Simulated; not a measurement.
# CsNiF4C2, PBE: a self-consistent calculation at fixed positions

Program: an electronic-structure code (development build), plane waves with its own PAW datasets. The cell is a crystal's, with a point defect. It was generated, and needn't be a real material.

## Input

Lengths are in Å, energies in eV and positions fractional. Keys for the starting density, mixing and convergence are left out.

```yaml
crystal:
  lattice:
    - [1.873963, 3.305821, 0.001768]
    - [-1.89467, 3.317776, 0.007375]
    - [-0.016389, 0.015428, 11.095716]
  atoms:
    - { symbol: Cs, position: [0.984816, 0.03229, 0.50155] }
    - { symbol: Ni, position: [0.031236, 0.933006, 0.005031] }
    - { symbol: F, position: [0.661632, 0.61597, 0.383352] }
    - { symbol: F, position: [0.302202, 0.315809, 0.879604] }
    - { symbol: F, position: [0.679461, 0.651824, 0.121357] }
    - { symbol: F, position: [0.363353, 0.350935, 0.625657] }
    - { symbol: C, position: [0.690495, 0.647488, 0.243105] }
    - { symbol: C, position: [0.325307, 0.312923, 0.744716] }
kpoints:
  mp_grid: { grid: [6, 6, 2], shift: [0.0, 0.0, 0.0] }
magnetization:
  spin_polarized: false
scf:
  occupations: { method: fermi_dirac }
hamiltonian:
  pseudopotentials: { kind: paw }
  xc: pbe
basis:
  ecutwfc: 420
```

## Result

- Free energy: -15226.4344 eV per cell, -1903.3043 eV per atom (its zero depends on the PAW datasets)
- Energy extrapolated to zero smearing: -15226.2554 eV per cell
- Valence electrons: 63
- k-points at the start of the run: 40
- Spin: not polarised

Electrons near each atom are the smooth valence density's integral over a sphere (radii in Å: Cs 1.40, Ni 1.38, F 0.96, C 1.06). The spheres may overlap, only waves up to 11 Å⁻¹ are summed, and the values aren't ionic charges.

| Atom | Electrons |
|---|---|
| Cs 1 | 6.89 |
| Ni 2 | 16.84 |
| F 3 | 6.80 |
| F 4 | 6.68 |
| F 5 | 6.79 |
| F 6 | 6.90 |
| C 7 | 4.01 |
| C 8 | 4.15 |

Long-wave Fourier components of the smooth valence density, as its integral over the cell times exp(-iG·r), in electrons:

| h k l | d, Å | Re | Im |
|---|---|---|---|
| 0 0 1 | 11.096 | 9.42 | -0.23 |
| 0 0 2 | 5.548 | 17.2 | -1.47 |
| 0 0 3 | 3.699 | 10.4 | -1.88 |
| 1 1 0 | 3.312 | 5.48 | 1.32 |
| 0 1 0 | 3.284 | 1.25 | 3.47 |
| 1 0 0 | 3.267 | 4.79 | -2.02 |
| 1 1 1 | 3.176 | -9.80 | 1.10 |
| 1 1 -1 | 3.171 | 23.6 | 4.77 |
| 0 1 1 | 3.153 | 27.0 | 7.65 |
| 0 1 -1 | 3.146 | -5.27 | 5.06 |
| 1 0 -1 | 3.135 | -4.94 | -2.92 |
| 1 0 1 | 3.133 | 29.0 | -4.48 |
| 1 1 2 | 2.847 | 20.1 | 0.49 |
| 1 1 -2 | 2.840 | 15.2 | 4.09 |

This state isn't known to be the ground state.
